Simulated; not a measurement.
# HgO2Rb2, r2SCAN: a self-consistent calculation at fixed positions

Program: an electronic-structure code (development build), plane waves with its own PAW datasets. The cell is a known structure type with other elements put in, at an estimated volume, with no exact symmetry. It was generated, and needn't be a real material.

## Input

Lengths are in Å, energies in eV and positions fractional. Keys for the starting density, mixing and convergence are left out.

```yaml
crystal:
  lattice:
    - [0.00987121, 4.0059673, 0.03445384]
    - [4.04102155, 0.00987121, -0.02488233]
    - [2.06824645, 1.94865601, -7.05031499]
  atoms:
    - { symbol: Hg, position: [0.056605, 0.01248, 0.98586] }
    - { symbol: O, position: [0.197383, 0.095134, 0.721206] }
    - { symbol: O, position: [0.771321, 0.85873, 0.270673] }
    - { symbol: Rb, position: [0.306019, 0.314627, 0.363422] }
    - { symbol: Rb, position: [0.697568, 0.639886, 0.674885] }
kpoints:
  mp_grid: { grid: [5, 5, 3], shift: [0.0, 0.5, 0.5] }
magnetization:
  spin_polarized: false
scf:
  occupations: { method: cold, width: 0.1358 }
  lower_state_search: "off"
hamiltonian:
  pseudopotentials: { kind: paw }
  xc: r2scan
basis:
  ecutwfc: 500
```

## Result

- Free energy: -21520.9499 eV per cell, -4304.1900 eV per atom (its zero depends on the PAW datasets)
- Energy extrapolated to zero smearing: -21520.9499 eV per cell
- Valence electrons: 50
- k-points at the start of the run: 38
- Spin: not polarised

Electrons near each atom are the smooth valence density's integral over a sphere (radii in Å: Hg 1.40, O 0.95, Rb 1.40). The spheres may overlap, only waves up to 11 Å⁻¹ are summed, and the values aren't ionic charges.

| Atom | Electrons |
|---|---|
| Hg 1 | 18.89 |
| O 2 | 5.70 |
| O 3 | 5.55 |
| Rb 4 | 7.53 |
| Rb 5 | 7.51 |

Long-wave Fourier components of the smooth valence density, as the integral over the cell of the density times exp(-iG·r), in electrons:

| h k l | d, Å | Re | Im |
|---|---|---|---|
| 0 0 1 | 7.054 | 7.78 | 2.48 |
| 0 1 1 | 3.897 | 16.0 | 1.03 |
| 0 1 0 | 3.872 | 16.7 | -0.89 |
| 1 0 0 | 3.871 | 12.6 | -4.88 |
| 1 0 1 | 3.836 | 17.3 | -1.85 |
| 0 0 2 | 3.527 | 0.37 | 2.87 |
| 0 1 2 | 3.084 | 12.9 | -1.24 |
| 1 0 -1 | 3.075 | 10.5 | -5.23 |
| 0 1 -1 | 3.046 | 13.5 | -0.73 |
| 1 0 2 | 3.024 | 15.8 | -5.01 |
| 1 1 1 | 2.852 | 26.9 | -1.80 |
| 1 -1 0 | 2.837 | 26.1 | -4.76 |
| 1 -1 -1 | 2.652 | -0.30 | -3.43 |
| 1 1 0 | 2.647 | 1.74 | -6.25 |

This state isn't known to be the ground state.
